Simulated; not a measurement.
# F12Mg2Pd2, a composed functional: a self-consistent calculation at fixed positions

Program: an electronic-structure code (development build), plane waves with its own PAW datasets. The cell is a slab in vacuum. It was generated, and needn't be a real material.

## Input

Lengths are in Å, energies in eV and positions fractional. Keys for the starting density, mixing and convergence are left out.

```yaml
crystal:
  lattice:
    - [5.458497, 0.0, 0.0]
    - [-2.442899, -4.411201, 0.0]
    - [0.0, 0.0, 24.41114535]
  atoms:
    - { symbol: F, position: [0.572748, 0.862307, 0.44398061] }
    - { symbol: F, position: [0.29462, 0.191428, 0.61153597] }
    - { symbol: F, position: [0.617784, 0.354804, 0.39261926] }
    - { symbol: F, position: [0.384506, 0.705533, 0.55273007] }
    - { symbol: F, position: [0.765709, 0.94505, 0.34820161] }
    - { symbol: F, position: [0.471582, 0.288671, 0.50982833] }
    - { symbol: F, position: [0.177218, 0.44573, 0.36700335] }
    - { symbol: F, position: [0.90645, 0.776872, 0.53039956] }
    - { symbol: F, position: [0.032398, 0.927367, 0.42183223] }
    - { symbol: F, position: [0.771305, 0.274384, 0.58351705] }
    - { symbol: F, position: [0.995764, 0.374405, 0.46526387] }
    - { symbol: F, position: [0.705088, 0.697183, 0.63003704] }
    - { symbol: Mg, position: [0.235589, 0.832694, 0.48489776] }
    - { symbol: Mg, position: [0.924071, 0.176996, 0.6517984] }
    - { symbol: Pd, position: [0.861575, 0.139695, 0.3993612] }
    - { symbol: Pd, position: [0.586844, 0.505318, 0.56750063] }
kpoints:
  mp_grid: { grid: [4, 4, 1], shift: [0.0, 0.5, 0.0] }
magnetization:
  spin_polarized: false
scf:
  occupations: { method: fermi_dirac, width: 0.0205 }
  lower_state_search: "off"
hamiltonian:
  pseudopotentials: { kind: paw }
  xc: { exchange: { rpbe: 0.31, rpw86: 0.69 }, correlation: pbesol }
efield:
  axis: 3
  dipole_correction: true
basis:
  ecutwfc: 420
```

## Result

- Free energy: -27669.3179 eV per cell, -1729.3324 eV per atom (its zero depends on the PAW datasets)
- Energy extrapolated to zero smearing: -27669.3018 eV per cell
- Valence electrons: 140
- k-points at the start of the run: 8
- Spin: not polarised

Electrons near each atom are the smooth valence density's integral over a sphere (radii in Å: F 0.96, Mg 1.40, Pd 1.40). The spheres may overlap, only waves up to 11 Å⁻¹ are summed, and the values aren't ionic charges.

| Atom | Electrons |
|---|---|
| F 1 | 6.75 |
| F 2 | 6.70 |
| F 3 | 6.55 |
| F 4 | 6.75 |
| F 5 | 7.12 |
| F 6 | 6.87 |
| F 7 | 6.65 |
| F 8 | 6.75 |
| F 9 | 6.77 |
| F 10 | 6.73 |
| F 11 | 6.75 |
| F 12 | 6.83 |
| Mg 13 | 9.31 |
| Mg 14 | 8.78 |
| Pd 15 | 19.76 |
| Pd 16 | 19.19 |

Long-wave Fourier components of the smooth valence density, as its integral over the cell times exp(-iG·r), in electrons:

| h k l | d, Å | Re | Im |
|---|---|---|---|
| 0 0 1 | 24.411 | -116 | -1.52 |
| 0 0 2 | 12.206 | 59.8 | 2.23 |
| 0 0 3 | 8.137 | -1.48 | -1.02 |
| 0 0 4 | 6.103 | -31.7 | -2.54 |
| 0 0 5 | 4.882 | 32.9 | 7.22 |
| 1 0 0 | 4.775 | 2.08 | 25.2 |
| 1 0 1 | 4.686 | 1.90 | -27.5 |
| 1 0 -1 | 4.686 | 0.67 | -8.21 |
| 1 -1 0 | 4.506 | 12.7 | 13.6 |
| 1 0 2 | 4.447 | -9.06 | 19.1 |
| 1 0 -2 | 4.447 | -7.36 | -17.9 |
| 1 -1 1 | 4.431 | 4.01 | 3.79 |
| 1 -1 -1 | 4.431 | -21.3 | -15.6 |
| 0 1 0 | 4.411 | 0.73 | -12.4 |

This state isn't known to be the ground state.
